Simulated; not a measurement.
# Mo2Te2Ni2, r2SCAN: a self-consistent calculation at fixed positions

Program: an electronic-structure code (development build), plane waves with its own PAW datasets. The cell is a known structure type with other elements put in, at an estimated volume. It was generated, and needn't be a real material.

## Input

Lengths are in Å, energies in eV and positions fractional. Keys for the starting density, mixing and convergence are left out.

```yaml
crystal:
  lattice:
    - [5.286556, 0.0, 0.0]
    - [0.0, 5.093775, 0.0]
    - [0.0, 0.0, 8.916324]
  atoms:
    - { symbol: Mo, position: [0.0, 0.0, 0.5498] }
    - { symbol: Mo, position: [0.5, 0.5, 0.4502] }
    - { symbol: Te, position: [0.0, 0.0, 0.0127] }
    - { symbol: Te, position: [0.5, 0.5, 0.9873] }
    - { symbol: Ni, position: [0.0, 0.5, 0.2725] }
    - { symbol: Ni, position: [0.5, 0.0, 0.7275] }
kpoints:
  mp_grid: { grid: [4, 4, 2], shift: [0.0, 0.0, 0.5] }
magnetization:
  spin_polarized: false
scf:
  occupations: { method: fermi_dirac }
  lower_state_search: "off"
hamiltonian:
  pseudopotentials: { kind: paw }
  xc: r2scan
basis:
  ecutwfc: 500
```

## Result

- Free energy: -35597.5700 eV per cell, -5932.9283 eV per atom (its zero depends on the PAW datasets)
- Energy extrapolated to zero smearing: -35597.3031 eV per cell
- Valence electrons: 96
- k-points at the start of the run: 9
- Spin: not polarised

Electrons near each atom are the smooth valence density's integral over a sphere (radii in Å: Mo 1.40, Te 1.40, Ni 1.38). The spheres may overlap, only waves up to 11 Å⁻¹ are summed, and the values aren't ionic charges.

| Atom | Electrons |
|---|---|
| Mo 1 | 11.89 |
| Mo 2 | 11.89 |
| Te 3 | 13.77 |
| Te 4 | 13.77 |
| Ni 5 | 16.86 |
| Ni 6 | 16.86 |

Long-wave Fourier components of the smooth valence density, as its integral over the cell times exp(-iG·r), in electrons:

| h k l | d, Å | Re | Im |
|---|---|---|---|
| 0 0 1 | 8.916 | 0.21 | 0.00 |
| 1 0 1 | 4.547 | 0.00 | -26.7 |
| 1 0 -1 | 4.547 | 0.00 | 26.7 |
| 0 0 2 | 4.458 | 10.8 | 0.00 |
| 0 1 1 | 4.423 | 0.00 | 35.2 |
| 0 1 -1 | 4.423 | 0.00 | -35.2 |
| 1 1 0 | 3.668 | 10.3 | 0.00 |
| 1 -1 0 | 3.668 | 10.3 | 0.00 |
| 1 0 2 | 3.408 | 0.00 | -4.94 |
| 1 0 -2 | 3.408 | 0.00 | 4.94 |
| 1 1 1 | 3.392 | 8.55 | 0.00 |
| 1 1 -1 | 3.392 | 8.55 | 0.00 |
| 1 -1 1 | 3.392 | 8.55 | 0.00 |
| 1 -1 -1 | 3.392 | 8.55 | 0.00 |

This state isn't known to be the ground state.
